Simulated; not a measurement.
# Ni4PYb, PBE +U: a self-consistent calculation at fixed positions

Program: an electronic-structure code (development build), plane waves with its own PAW datasets. The cell is a known structure type with other elements put in, then strained and with its atoms displaced. It was generated, and needn't be a real material.

## Input

Lengths are in Å, energies in eV and positions fractional. Keys for the starting density, mixing and convergence are left out.

```yaml
crystal:
  lattice:
    - [-0.019517, 3.434487, 3.404719]
    - [3.400439, -0.004606, 3.389808]
    - [3.414378, 3.433514, -0.018545]
  atoms:
    - { symbol: Ni, position: [0.309872, 0.401817, 0.439071] }
    - { symbol: Ni, position: [0.838905, 0.389767, 0.416595] }
    - { symbol: Ni, position: [0.382217, 0.376797, 0.914172] }
    - { symbol: Ni, position: [0.36777, 0.857455, 0.418073] }
    - { symbol: P, position: [0.033825, 0.921446, 0.029628] }
    - { symbol: Yb, position: [0.721118, 0.716619, 0.791067] }
kpoints:
  mp_grid: { grid: [5, 5, 5], shift: [0.5, 0.5, 0.0] }
magnetization:
  spin_polarized: false
scf:
  occupations: { method: fermi_dirac }
hamiltonian:
  pseudopotentials: { kind: paw }
  xc: pbe
  hubbard:
    projectors: all-electron-ortho-atomic
    sites: [{ species: Ni, l: d, u_eff: 2.74 }]
basis:
  ecutwfc: 420
```

## Result

- Free energy: -37904.9522 eV per cell, -6317.4920 eV per atom (its zero depends on the PAW datasets)
- Energy extrapolated to zero smearing: -37904.8126 eV per cell
- Valence electrons: 101
- k-points at the start of the run: 63
- Spin: not polarised

Electrons near each atom are the smooth valence density's integral over a sphere (radii in Å: Ni 1.38, P 1.39, Yb 1.40). The spheres may overlap, only waves up to 11 Å⁻¹ are summed, and the values aren't ionic charges.

| Atom | Electrons |
|---|---|
| Ni 1 | 18.02 |
| Ni 2 | 18.02 |
| Ni 3 | 18.02 |
| Ni 4 | 18.00 |
| P 5 | 4.39 |
| Yb 6 | 22.33 |

Eigenvalues of the Hubbard occupation matrices (for one spin):

- Ni 1 3d: 0.86 0.86 0.90 0.92 0.94
- Ni 2 3d: 0.85 0.86 0.90 0.93 0.94
- Ni 3 3d: 0.85 0.87 0.89 0.93 0.94
- Ni 4 3d: 0.85 0.85 0.90 0.93 0.94

Long-wave Fourier components of the smooth valence density, as its integral over the cell times exp(-iG·r), in electrons:

| h k l | d, Å | Re | Im |
|---|---|---|---|
| 1 0 0 | 3.963 | -19.8 | -4.78 |
| 0 0 1 | 3.961 | -20.0 | 4.78 |
| 0 1 0 | 3.939 | -27.0 | 2.48 |
| 1 1 1 | 3.933 | -11.7 | 6.66 |
| 1 0 1 | 3.436 | -17.1 | 0.72 |
| 0 1 1 | 3.417 | -8.63 | -1.02 |
| 1 1 0 | 3.406 | -12.6 | -6.26 |
| 1 -1 0 | 2.425 | 13.5 | 2.22 |
| 1 0 -1 | 2.424 | 10.9 | 10.4 |
| 1 1 2 | 2.421 | 16.8 | 1.79 |
| 0 1 -1 | 2.421 | 14.1 | 4.48 |
| 2 1 1 | 2.418 | 13.9 | -4.88 |
| 1 2 1 | 2.401 | 13.7 | 2.77 |
| 2 0 1 | 2.072 | 22.1 | -21.5 |

This state isn't known to be the ground state.
